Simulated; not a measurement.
# Sr2F2Bi2S4, a composed functional: a self-consistent calculation at fixed positions

Program: an electronic-structure code (development build), plane waves with its own PAW datasets. The cell is strained, with displaced atoms. It was generated, and needn't be a real material.

## Input

Lengths are in Å, energies in eV and positions fractional. Keys for the starting density, mixing and convergence are left out.

```yaml
crystal:
  lattice:
    - [4.19287, 0.054298, -0.065106]
    - [0.054298, 4.246802, -0.124197]
    - [-0.220488, -0.420607, 13.596611]
  atoms:
    - { symbol: Sr, position: [0.216978, 0.248475, 0.110322] }
    - { symbol: Sr, position: [0.771602, 0.799447, 0.901877] }
    - { symbol: F, position: [0.759817, 0.2388, 0.000731] }
    - { symbol: F, position: [0.293304, 0.746873, 0.994763] }
    - { symbol: Bi, position: [0.240671, 0.257592, 0.628152] }
    - { symbol: Bi, position: [0.725359, 0.766842, 0.373506] }
    - { symbol: S, position: [0.197569, 0.255458, 0.381553] }
    - { symbol: S, position: [0.699682, 0.75573, 0.632208] }
    - { symbol: S, position: [0.264462, 0.230831, 0.818494] }
    - { symbol: S, position: [0.736119, 0.770519, 0.183671] }
kpoints:
  mp_grid: { grid: [3, 3, 1], shift: [0, 0, 0] }
magnetization:
  spin_polarized: false
scf:
  occupations: { method: fermi_dirac }
hamiltonian:
  pseudopotentials: { kind: paw }
  xc:
    exchange: pbe
    correlation: pbe
    exx: { coeff: 0.433, omega: 0.326 }
basis:
  ecutwfc: 420
```

## Result

The hybrid ran on the mesh above. Its free energy and density were then corrected to a 4×4×2 mesh, by adding the change that a PBE run showed between the two meshes.

- Free energy: -37142.7302 eV per cell, -3714.2730 eV per atom (its zero depends on the PAW datasets)
- Valence electrons: 88
- k-points at the start of the run: 5
- Spin: not polarised

Electrons near each atom are the smooth valence density's integral over a sphere (radii in Å: Sr 1.40, F 0.96, Bi 1.40, S 1.32). The spheres may overlap, only waves up to 11 Å⁻¹ are summed, and the values aren't ionic charges.

| Atom | Electrons |
|---|---|
| Sr 1 | 7.96 |
| Sr 2 | 8.04 |
| F 3 | 6.80 |
| F 4 | 6.78 |
| Bi 5 | 12.53 |
| Bi 6 | 12.52 |
| S 7 | 5.20 |
| S 8 | 5.19 |
| S 9 | 5.30 |
| S 10 | 5.32 |

Long-wave Fourier components of the smooth valence density, as the integral over the cell of the density times exp(-iG·r), in electrons:

| h k l | d, Å | Re | Im |
|---|---|---|---|
| 0 0 1 | 13.574 | 5.56 | 0.10 |
| 0 0 2 | 6.787 | 9.98 | 0.20 |
| 0 0 3 | 4.525 | 21.1 | 0.35 |
| 0 1 0 | 4.240 | 3.97 | -0.31 |
| 1 0 0 | 4.190 | -0.81 | 0.21 |
| 0 1 -1 | 4.117 | -6.57 | 0.12 |
| 1 0 -1 | 4.039 | -8.45 | 1.38 |
| 0 1 1 | 3.980 | 10.2 | 0.33 |
| 1 0 1 | 3.970 | 9.59 | 0.12 |
| 0 1 -2 | 3.696 | 17.8 | -2.48 |
| 1 0 -2 | 3.615 | 16.6 | 0.91 |
| 1 0 2 | 3.518 | -16.8 | 0.31 |
| 0 1 2 | 3.503 | -16.8 | 2.95 |
| 0 0 4 | 3.393 | -21.6 | 3.48 |

This state isn't known to be the ground state.
